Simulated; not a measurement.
# F6AuGd3, PBE: a self-consistent calculation at fixed positions

Program: an electronic-structure code (development build), plane waves with its own PAW datasets. The cell is a known structure type with other elements put in, then strained and with its atoms displaced. It was generated, and needn't be a real material.

## Input

Lengths are in Å, energies in eV and positions fractional. Keys for the starting density, mixing and convergence are left out.

```yaml
crystal:
  lattice:
    - [3.819656, 0.024429, 0.010285]
    - [-0.071301, 5.79762, 0.005084]
    - [-1.620316, -0.099317, 7.091507]
  atoms:
    - { symbol: F, position: [0.090497, 0.783135, 0.77939] }
    - { symbol: F, position: [0.890207, 0.187737, 0.205951] }
    - { symbol: Au, position: [0.070683, 0.025859, 0.990086] }
    - { symbol: Gd, position: [0.986294, 0.989672, 0.496276] }
    - { symbol: F, position: [0.117388, 0.27445, 0.865238] }
    - { symbol: F, position: [0.821147, 0.676547, 0.098286] }
    - { symbol: Gd, position: [0.352181, 0.482143, 0.230643] }
    - { symbol: Gd, position: [0.637505, 0.489264, 0.801977] }
    - { symbol: F, position: [0.512159, 0.766406, 0.481807] }
    - { symbol: F, position: [0.52811, 0.245034, 0.530444] }
kpoints:
  mp_grid: { grid: [5, 3, 3], shift: [0.0, 0.5, 0.0] }
magnetization:
  spin_polarized: false
scf:
  occupations: { method: fermi_dirac }
  lower_state_search: "off"
hamiltonian:
  pseudopotentials: { kind: paw }
  xc: pbe
basis:
  ecutwfc: 420
```

## Result

- Free energy: -45981.5458 eV per cell, -4598.1546 eV per atom (its zero depends on the PAW datasets)
- Energy extrapolated to zero smearing: -45980.2825 eV per cell
- Valence electrons: 115
- k-points at the start of the run: 23
- Spin: not polarised

Electrons near each atom are the smooth valence density's integral over a sphere (radii in Å: F 0.96, Au 1.40, Gd 1.40). The spheres may overlap, only waves up to 11 Å⁻¹ are summed, and the values aren't ionic charges.

| Atom | Electrons |
|---|---|
| F 1 | 6.75 |
| F 2 | 6.75 |
| Au 3 | 18.61 |
| Gd 4 | 15.97 |
| F 5 | 6.98 |
| F 6 | 6.71 |
| Gd 7 | 15.92 |
| Gd 8 | 15.99 |
| F 9 | 6.74 |
| F 10 | 6.73 |

Long-wave Fourier components of the smooth valence density, as its integral over the cell times exp(-iG·r), in electrons:

| h k l | d, Å | Re | Im |
|---|---|---|---|
| 0 0 1 | 7.096 | 8.11 | 1.69 |
| 0 1 0 | 5.798 | 2.12 | -4.60 |
| 0 1 -1 | 4.515 | -5.22 | -4.75 |
| 0 1 1 | 4.464 | -9.89 | -2.81 |
| 1 0 0 | 3.726 | 14.0 | -1.86 |
| 1 0 -1 | 3.646 | 20.7 | -6.45 |
| 0 0 2 | 3.548 | 6.02 | 4.97 |
| 1 -1 0 | 3.146 | 38.4 | -3.60 |
| 1 1 0 | 3.123 | 32.8 | -5.82 |
| 1 -1 -1 | 3.089 | -13.4 | -4.60 |
| 1 1 -1 | 3.083 | -14.5 | -13.7 |
| 0 1 -2 | 3.042 | 36.1 | 3.57 |
| 1 0 1 | 3.035 | 9.98 | -1.85 |
| 0 1 2 | 3.011 | 40.7 | 1.20 |

This state isn't known to be the ground state.
